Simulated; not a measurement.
# Re2, a composed functional: a self-consistent calculation at fixed positions

Program: an electronic-structure code (development build), plane waves with its own PAW datasets. The cell matches entry 1539233 of the Crystallography Open Database, at 0.961 times its volume per atom.

## Input

Lengths are in Å, energies in eV and positions fractional. Keys for the starting density, mixing and convergence are left out.

```yaml
crystal:
  lattice:
    - [2.45822577, 0.0, 0.0]
    - [-1.22911288, 2.12888667, 0.0]
    - [0.0, 0.0, 3.96710863]
  atoms:
    - { symbol: Re, position: [0.3333, 0.6667, 0.25] }
    - { symbol: Re, position: [0.6666, 0.3333, 0.75] }
kpoints:
  mp_grid: { grid: [8, 8, 5], shift: [0.0, 0.0, 0.0] }
magnetization:
  spin_polarized: false
scf:
  occupations: { method: fermi_dirac, width: 0.0171 }
  lower_state_search: "off"
hamiltonian:
  pseudopotentials: { kind: paw }
  xc: { exchange: r2scan, correlation: pbesol }
basis:
  ecutwfc: 500
```

## Result

- Free energy: -21781.2006 eV per cell, -10890.6003 eV per atom (its zero depends on the PAW datasets)
- Energy extrapolated to zero smearing: -21781.1997 eV per cell
- Valence electrons: 30
- k-points at the start of the run: 63
- Spin: not polarised

Electrons near each atom are the smooth valence density's integral over a sphere (radii in Å: Re 1.40). The spheres may overlap, only waves up to 11 Å⁻¹ are summed, and the values aren't ionic charges.

| Atom | Electrons |
|---|---|
| Re 1 | 15.76 |
| Re 2 | 15.76 |

Long-wave Fourier components of the smooth valence density, as its integral over the cell times exp(-iG·r), in electrons:

| h k l | d, Å | Re | Im |
|---|---|---|---|
| 0 1 0 | 2.129 | -5.19 | 0.00 |
| 1 0 0 | 2.129 | -5.19 | 0.00 |
| 1 -1 0 | 2.129 | -5.19 | 0.00 |
| 0 0 2 | 1.984 | -9.08 | 0.00 |
| 0 1 1 | 1.876 | 6.99 | 0.00 |
| 0 1 -1 | 1.876 | -6.99 | 0.00 |
| 1 0 1 | 1.876 | -6.98 | 0.00 |
| 1 0 -1 | 1.876 | 6.98 | 0.00 |
| 1 -1 1 | 1.876 | 6.98 | 0.00 |
| 1 -1 -1 | 1.876 | -6.98 | 0.00 |
| 0 1 2 | 1.451 | 2.01 | 0.00 |
| 0 1 -2 | 1.451 | 2.01 | 0.00 |
| 1 0 2 | 1.451 | 2.01 | 0.00 |
| 1 0 -2 | 1.451 | 2.01 | 0.00 |

This state isn't known to be the ground state.
